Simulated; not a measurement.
# CdO4H4, PBE: a self-consistent calculation at fixed positions

Program: an electronic-structure code (development build), plane waves with its own PAW datasets. The system is an isolated atom, molecule or cluster in a periodic box.

## Input

Lengths are in Å, energies in eV and positions fractional. Keys for the starting density, mixing and convergence are left out.

```yaml
crystal:
  lattice:
    - [15.909427, 0.0, 0.0]
    - [0.0, 15.909427, 0.0]
    - [0.0, 0.0, 15.909427]
  atoms:
    - { symbol: Cd, position: [0.5, 0.5, 0.5] }
    - { symbol: O, position: [0.626469047, 0.5, 0.5] }
    - { symbol: H, position: [0.652239931, 0.5, 0.555313118] }
    - { symbol: O, position: [0.5, 0.626469047, 0.5] }
    - { symbol: H, position: [0.5, 0.652239931, 0.555313118] }
    - { symbol: O, position: [0.373530953, 0.5, 0.5] }
    - { symbol: H, position: [0.347760069, 0.5, 0.555313118] }
    - { symbol: O, position: [0.5, 0.373530953, 0.5] }
    - { symbol: H, position: [0.5, 0.347760069, 0.555313118] }
kpoints:
  mp_grid: { grid: [1, 1, 1], shift: [0.0, 0.0, 0.0] }
magnetization:
  spin_polarized: false
scf:
  occupations: { method: methfessel_paxton, width: 0.0983 }
  lower_state_search: "off"
hamiltonian:
  pseudopotentials: { kind: paw }
  xc: pbe
basis:
  ecutwfc: 420
```

## Result

- Free energy: -10581.2390 eV per cell, -1175.6932 eV per atom (its zero depends on the PAW datasets)
- Energy extrapolated to zero smearing: -10581.2447 eV per cell
- Valence electrons: 48
- k-points at the start of the run: 1
- Spin: not polarised

Electrons near each atom are the smooth valence density's integral over a sphere (radii in Å: Cd 1.40, O 0.95, H 0.66). The spheres may overlap, only waves up to 11 Å⁻¹ are summed, and the values aren't ionic charges.

| Atom | Electrons |
|---|---|
| Cd 1 | 19.13 |
| O 2 | 5.72 |
| H 3 | 1.04 |
| O 4 | 5.72 |
| H 5 | 1.04 |
| O 6 | 5.72 |
| H 7 | 1.04 |
| O 8 | 5.72 |
| H 9 | 1.04 |

Long-wave Fourier components of the smooth valence density, as its integral over the cell times exp(-iG·r), in electrons:

| h k l | d, Å | Re | Im |
|---|---|---|---|
| 0 0 1 | 15.909 | -47.2 | 0.99 |
| 0 1 0 | 15.909 | -42.9 | 0.00 |
| 1 0 0 | 15.909 | -42.9 | 0.00 |
| 0 1 1 | 11.250 | 42.2 | -0.79 |
| 0 1 -1 | 11.250 | 42.2 | 0.79 |
| 1 0 1 | 11.250 | 42.2 | -0.79 |
| 1 0 -1 | 11.250 | 42.2 | 0.79 |
| 1 1 0 | 11.250 | 37.9 | 0.00 |
| 1 -1 0 | 11.250 | 37.9 | 0.00 |
| 1 1 1 | 9.185 | -37.3 | 0.60 |
| 1 1 -1 | 9.185 | -37.3 | -0.60 |
| 1 -1 1 | 9.185 | -37.3 | 0.60 |
| 1 -1 -1 | 9.185 | -37.3 | -0.60 |
| 0 0 2 | 7.955 | 44.8 | -1.78 |

This state isn't known to be the ground state.
